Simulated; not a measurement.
# AgO2, revPBE: a self-consistent calculation at fixed positions

Program: an electronic-structure code (development build), plane waves with its own PAW datasets. The system is an isolated atom, molecule or cluster in a periodic box.

## Input

Lengths are in Å, energies in eV and positions fractional. Keys for the starting density, mixing and convergence are left out.

```yaml
crystal:
  lattice:
    - [10.130527, 0.0, 0.0]
    - [0.0, 10.130527, 0.0]
    - [0.0, 0.0, 10.130527]
  atoms:
    - { symbol: Ag, position: [0.5, 0.5, 0.5] }
    - { symbol: O, position: [0.647915619, 0.5, 0.602613579] }
    - { symbol: O, position: [0.352084381, 0.5, 0.602613579] }
kpoints:
  mp_grid: { grid: [1, 1, 1], shift: [0.0, 0.0, 0.0] }
magnetization:
  spin_polarized: true
scf:
  occupations: { method: cold, width: 0.1836 }
hamiltonian:
  pseudopotentials: { kind: paw }
  xc: revpbe
basis:
  ecutwfc: 420
```

## Result

- Free energy: -8724.6430 eV per cell, -2908.2143 eV per atom (its zero depends on the PAW datasets)
- Energy extrapolated to zero smearing: -8724.6430 eV per cell
- Valence electrons: 31
- k-points at the start of the run: 1 (the crystal's symmetry wasn't imposed)
- Spin: collinear
- Total spin moment of the cell: about 1.0 μB

Electrons near each atom are the smooth valence density's integral over a sphere (radii in Å: Ag 1.40, O 0.95). The spheres may overlap, only waves up to 11 Å⁻¹ are summed, and the values aren't ionic charges. The spin moments are the program's own, from other spheres that don't overlap.

| Atom | Electrons | Spin moment, μB |
|---|---|---|
| Ag 1 | 18.50 | 0.13 |
| O 2 | 5.39 | 0.70 |
| O 3 | 5.40 | 0.02 |

Long-wave Fourier components of the smooth valence density, as its integral over the cell times exp(-iG·r), in electrons:

| h k l | d, Å | Re | Im |
|---|---|---|---|
| 0 0 1 | 10.130 | -27.4 | 7.32 |
| 0 1 0 | 10.130 | -29.8 | 0.00 |
| 1 0 0 | 10.130 | -25.0 | -0.03 |
| 0 1 1 | 7.163 | 26.4 | -7.07 |
| 0 1 -1 | 7.163 | 26.4 | 7.07 |
| 1 0 1 | 7.163 | 22.7 | -4.23 |
| 1 0 -1 | 7.163 | 22.7 | 4.28 |
| 1 1 0 | 7.163 | 24.1 | 0.02 |
| 1 -1 0 | 7.163 | 24.1 | 0.02 |
| 1 1 1 | 5.849 | -21.9 | 4.10 |
| 1 1 -1 | 5.849 | -21.9 | -4.13 |
| 1 -1 1 | 5.849 | -21.9 | 4.10 |
| 1 -1 -1 | 5.849 | -21.9 | -4.13 |
| 0 0 2 | 5.065 | 19.0 | -10.5 |

This state isn't known to be the ground state.
